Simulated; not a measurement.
# Sb2Au2Na4, a composed functional: a self-consistent calculation at fixed positions

Program: an electronic-structure code (development build), plane waves with its own PAW datasets. The cell is strained, with displaced atoms. It was generated, and needn't be a real material.

## Input

Lengths are in Å, energies in eV and positions fractional. Keys for the starting density, mixing and convergence are left out.

```yaml
crystal:
  lattice:
    - [4.741806, 3.836864, -0.010865]
    - [4.669878, -3.748604, 0.025084]
    - [-0.008951, 0.027768, -5.879455]
  atoms:
    - { symbol: Sb, position: [0.193308, 0.790964, 0.810256] }
    - { symbol: Sb, position: [0.781319, 0.259406, 0.22647] }
    - { symbol: Au, position: [0.51137, 0.551808, 0.008969] }
    - { symbol: Au, position: [0.491219, 0.47291, 0.525728] }
    - { symbol: Na, position: [0.719398, 0.986727, 0.731674] }
    - { symbol: Na, position: [0.325955, 0.024798, 0.220722] }
    - { symbol: Na, position: [0.96786, 0.643058, 0.202311] }
    - { symbol: Na, position: [0.973123, 0.354688, 0.773181] }
kpoints:
  mp_grid: { grid: [2, 2, 2], shift: [0, 0, 0] }
magnetization:
  spin_polarized: false
scf:
  occupations: { method: fermi_dirac, width: 0.0224 }
hamiltonian:
  pseudopotentials: { kind: paw }
  xc: { preset: r2scan0, exx: 0.36 }
basis:
  ecutwfc: 500
```

## Result

The hybrid ran on the mesh above. Its free energy and density were then corrected to a 3×3×3 mesh, by adding the change that an r2SCAN run showed between the two meshes.

- Free energy: -45272.9762 eV per cell, -5659.1220 eV per atom (its zero depends on the PAW datasets)
- Valence electrons: 104
- k-points at the start of the run: 8
- Spin: not polarised

Electrons near each atom are the smooth valence density's integral over a sphere (radii in Å: Sb 1.40, Au 1.40, Na 1.40). The spheres may overlap, only waves up to 11 Å⁻¹ are summed, and the values aren't ionic charges.

| Atom | Electrons |
|---|---|
| Sb 1 | 13.32 |
| Sb 2 | 13.35 |
| Au 3 | 18.10 |
| Au 4 | 17.87 |
| Na 5 | 8.23 |
| Na 6 | 8.23 |
| Na 7 | 8.34 |
| Na 8 | 8.27 |

Long-wave Fourier components of the smooth valence density, as the integral over the cell of the density times exp(-iG·r), in electrons:

| h k l | d, Å | Re | Im |
|---|---|---|---|
| 1 0 0 | 5.960 | -15.6 | 4.54 |
| 0 0 1 | 5.879 | 11.0 | 1.33 |
| 0 1 0 | 5.851 | -23.6 | 1.45 |
| 1 1 0 | 4.705 | 36.7 | -5.04 |
| 1 0 1 | 4.197 | 11.8 | 0.36 |
| 1 0 -1 | 4.174 | -2.97 | -3.98 |
| 0 1 -1 | 4.167 | 10.7 | 8.34 |
| 0 1 1 | 4.128 | -10.9 | 11.9 |
| 1 -1 0 | 3.792 | -3.56 | -4.06 |
| 1 1 -1 | 3.679 | 8.26 | -14.9 |
| 1 1 1 | 3.668 | -4.22 | -4.43 |
| 1 -1 1 | 3.201 | -23.0 | 2.42 |
| 1 -1 -1 | 3.173 | 10.2 | -3.17 |
| 2 0 0 | 2.980 | 10.8 | 4.91 |

This state isn't known to be the ground state.
